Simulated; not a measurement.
# Pb2CoTeO6, PBE +U: a self-consistent calculation at fixed positions

Program: an electronic-structure code (development build), plane waves with its own PAW datasets. The cell is a slab in vacuum. It was generated, and needn't be a real material.

## Input

Lengths are in Å, energies in eV and positions fractional. Keys for the starting density, mixing and convergence are left out.

```yaml
crystal:
  lattice:
    - [9.741201, 0.0, 0.0]
    - [1.589943, 5.319293, 0.0]
    - [0.0, 0.0, 18.85131994]
  atoms:
    - { symbol: Pb, position: [0.061757, 0.626175, 0.48423703], spin: 0.0 }
    - { symbol: Pb, position: [0.346032, 0.023963, 0.54094948], spin: 0.0 }
    - { symbol: Co, position: [0.729254, 0.835102, 0.5080233], spin: 3.0 }
    - { symbol: Te, position: [0.440412, 0.466882, 0.45089681], spin: 0.0 }
    - { symbol: O, position: [0.067061, 0.16052, 0.48476111], spin: 0.0 }
    - { symbol: O, position: [0.839132, 0.507987, 0.54910319], spin: 0.0 }
    - { symbol: O, position: [0.353958, 0.508664, 0.53784742], spin: 0.0 }
    - { symbol: O, position: [0.590776, 0.14754, 0.47493004], spin: 0.0 }
    - { symbol: O, position: [0.861544, 0.022248, 0.54767523], spin: 0.0 }
    - { symbol: O, position: [0.570014, 0.638127, 0.48241133], spin: 0.0 }
kpoints:
  mp_grid: { grid: [2, 4, 1], shift: [0.0, 0.5, 0.0] }
magnetization:
  spin_polarized: true
scf:
  occupations: { method: fermi_dirac }
hamiltonian:
  pseudopotentials: { kind: paw }
  xc: pbe
  hubbard:
    projectors: all-electron-ortho-atomic
    sites: [{ species: Co, l: d, u_eff: 5.29 }]
efield:
  axis: 3
  dipole_correction: true
basis:
  ecutwfc: 420
```

## Result

- Free energy: -39307.7152 eV per cell, -3930.7715 eV per atom (its zero depends on the PAW datasets)
- Energy extrapolated to zero smearing: -39307.6399 eV per cell
- Valence electrons: 97
- k-points at the start of the run: 4
- Spin: collinear
- Total spin moment of the cell: about 1.0 μB

Electrons near each atom are the smooth valence density's integral over a sphere (radii in Å: Pb 1.40, Co 1.39, Te 1.40, O 0.95). The spheres may overlap, only waves up to 11 Å⁻¹ are summed, and the values aren't ionic charges. The spin moments are the program's own, from other spheres that don't overlap.

| Atom | Electrons | Spin moment, μB |
|---|---|---|
| Pb 1 | 11.72 | 0.02 |
| Pb 2 | 11.72 | 0.02 |
| Co 3 | 16.31 | 2.41 |
| Te 4 | 14.73 | 0.01 |
| O 5 | 5.29 | -0.46 |
| O 6 | 5.32 | -0.64 |
| O 7 | 5.68 | 0.02 |
| O 8 | 5.61 | 0.01 |
| O 9 | 5.29 | -0.75 |
| O 10 | 5.64 | 0.02 |

Eigenvalues of the Hubbard occupation matrices (spin up; spin down):

- Co 3 3d: 0.94 0.98 0.99 0.99 0.99; 0.04 0.05 0.22 0.97 0.99

Long-wave Fourier components of the smooth valence density, as its integral over the cell times exp(-iG·r), in electrons:

| h k l | d, Å | Re | Im |
|---|---|---|---|
| 0 0 1 | 18.851 | -93.6 | 1.12 |
| 0 0 2 | 9.426 | 84.1 | -2.09 |
| 1 0 0 | 9.333 | -12.6 | 3.71 |
| 1 0 1 | 8.364 | 10.3 | -0.88 |
| 1 0 -1 | 8.364 | 13.4 | -7.22 |
| 1 0 2 | 6.632 | -6.79 | -0.77 |
| 1 0 -2 | 6.632 | -12.5 | 10.7 |
| 0 0 3 | 6.284 | -70.3 | 2.78 |
| 1 1 0 | 5.324 | -8.07 | 13.0 |
| 0 1 0 | 5.319 | -4.71 | 11.0 |
| 1 0 3 | 5.213 | 2.81 | 1.04 |
| 1 0 -3 | 5.213 | 10.2 | -13.4 |
| 1 1 1 | 5.123 | 12.2 | -17.0 |
| 1 1 -1 | 5.123 | 4.58 | -8.27 |

This state isn't known to be the ground state.
